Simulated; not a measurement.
# ScCe7O16, r2SCAN: a self-consistent calculation at fixed positions

Program: an electronic-structure code (development build), plane waves with its own PAW datasets. The cell is a crystal's, with a point defect. It was generated, and needn't be a real material.

## Input

Lengths are in Å, energies in eV and positions fractional. Keys for the starting density, mixing and convergence are left out.

```yaml
crystal:
  lattice:
    - [0.0, 5.45508592, 5.45508592]
    - [5.45508592, 0.0, 5.45508592]
    - [5.45508592, 5.45508592, 0.0]
  atoms:
    - { symbol: Sc, position: [0.0, 0.0, 0.0] }
    - { symbol: Ce, position: [0.0, 0.0, 0.5] }
    - { symbol: Ce, position: [0.0, 0.5, 0.0] }
    - { symbol: Ce, position: [0.0, 0.5, 0.5] }
    - { symbol: Ce, position: [0.5, 0.0, 0.0] }
    - { symbol: Ce, position: [0.5, 0.0, 0.5] }
    - { symbol: Ce, position: [0.5, 0.5, 0.0] }
    - { symbol: Ce, position: [0.5, 0.5, 0.5] }
    - { symbol: O, position: [0.125, 0.125, 0.125], spin: 0.125 }
    - { symbol: O, position: [0.125, 0.125, 0.625], spin: 0.125 }
    - { symbol: O, position: [0.125, 0.625, 0.125], spin: 0.125 }
    - { symbol: O, position: [0.125, 0.625, 0.625] }
    - { symbol: O, position: [0.625, 0.125, 0.125], spin: 0.125 }
    - { symbol: O, position: [0.625, 0.125, 0.625] }
    - { symbol: O, position: [0.625, 0.625, 0.125] }
    - { symbol: O, position: [0.625, 0.625, 0.625] }
    - { symbol: O, position: [0.375, 0.375, 0.375] }
    - { symbol: O, position: [0.375, 0.375, 0.875] }
    - { symbol: O, position: [0.375, 0.875, 0.375] }
    - { symbol: O, position: [0.375, 0.875, 0.875], spin: 0.125 }
    - { symbol: O, position: [0.875, 0.375, 0.375] }
    - { symbol: O, position: [0.875, 0.375, 0.875], spin: 0.125 }
    - { symbol: O, position: [0.875, 0.875, 0.375], spin: 0.125 }
    - { symbol: O, position: [0.875, 0.875, 0.875], spin: 0.125 }
kpoints:
  mp_grid: { grid: [3, 3, 3], shift: [0.0, 0.0, 0.0] }
magnetization:
  spin_polarized: true
scf:
  occupations: { method: gaussian, width: 0.0154 }
hamiltonian:
  pseudopotentials: { kind: paw }
  xc: r2scan
basis:
  ecutwfc: 500
```

## Result

- Free energy: -57409.5809 eV per cell, -2392.0659 eV per atom (its zero depends on the PAW datasets)
- Energy extrapolated to zero smearing: -57409.5793 eV per cell
- Valence electrons: 191
- k-points at the start of the run: 4
- Spin: collinear
- Total spin moment of the cell: about 1.0 μB

Electrons near each atom are the smooth valence density's integral over a sphere (radii in Å: Sc 1.40, Ce 1.40, O 0.95). The spheres may overlap, only waves up to 11 Å⁻¹ are summed, and the values aren't ionic charges. The spin moments are the program's own, from other spheres that don't overlap.

| Atom | Electrons | Spin moment, μB |
|---|---|---|
| Sc 1 | 9.27 | -0.01 |
| Ce 2 | 9.34 | -0.01 |
| Ce 3 | 9.34 | -0.01 |
| Ce 4 | 9.34 | -0.01 |
| Ce 5 | 9.34 | -0.01 |
| Ce 6 | 9.34 | -0.01 |
| Ce 7 | 9.34 | -0.01 |
| Ce 8 | 9.34 | -0.01 |
| O 9 | 5.67 | 0.11 |
| O 10 | 5.67 | 0.11 |
| O 11 | 5.67 | 0.11 |
| O 12 | 5.71 | 0.03 |
| O 13 | 5.67 | 0.11 |
| O 14 | 5.71 | 0.03 |
| O 15 | 5.71 | 0.03 |
| O 16 | 5.71 | 0.03 |
| O 17 | 5.71 | 0.03 |
| O 18 | 5.71 | 0.03 |
| O 19 | 5.71 | 0.03 |
| O 20 | 5.67 | 0.11 |
| O 21 | 5.71 | 0.03 |
| O 22 | 5.67 | 0.11 |
| O 23 | 5.67 | 0.11 |
| O 24 | 5.67 | 0.11 |

Long-wave Fourier components of the smooth valence density, as its integral over the cell times exp(-iG·r), in electrons:

| h k l | d, Å | Re | Im |
|---|---|---|---|
| 0 1 1 | 5.455 | 0.24 | 0.00 |
| 1 0 1 | 5.455 | 0.24 | 0.00 |
| 1 1 0 | 5.455 | 0.24 | 0.00 |
| 0 1 -1 | 3.857 | 1.00 | 0.00 |
| 1 0 -1 | 3.857 | 1.00 | 0.00 |
| 1 1 2 | 3.857 | 1.00 | 0.00 |
| 1 2 1 | 3.857 | 1.00 | 0.00 |
| 1 -1 0 | 3.857 | 1.00 | 0.00 |
| 2 1 1 | 3.857 | 1.00 | 0.00 |
| 0 2 1 | 3.289 | 1.44 | 0.00 |
| 1 2 2 | 3.289 | 1.44 | 0.00 |
| 2 0 1 | 3.289 | 1.44 | 0.00 |
| 2 1 2 | 3.289 | 1.44 | 0.00 |
| 2 2 1 | 3.289 | 1.44 | 0.00 |

This state isn't known to be the ground state. An open f shell has many self-consistent states, and a run often ends in a higher one.
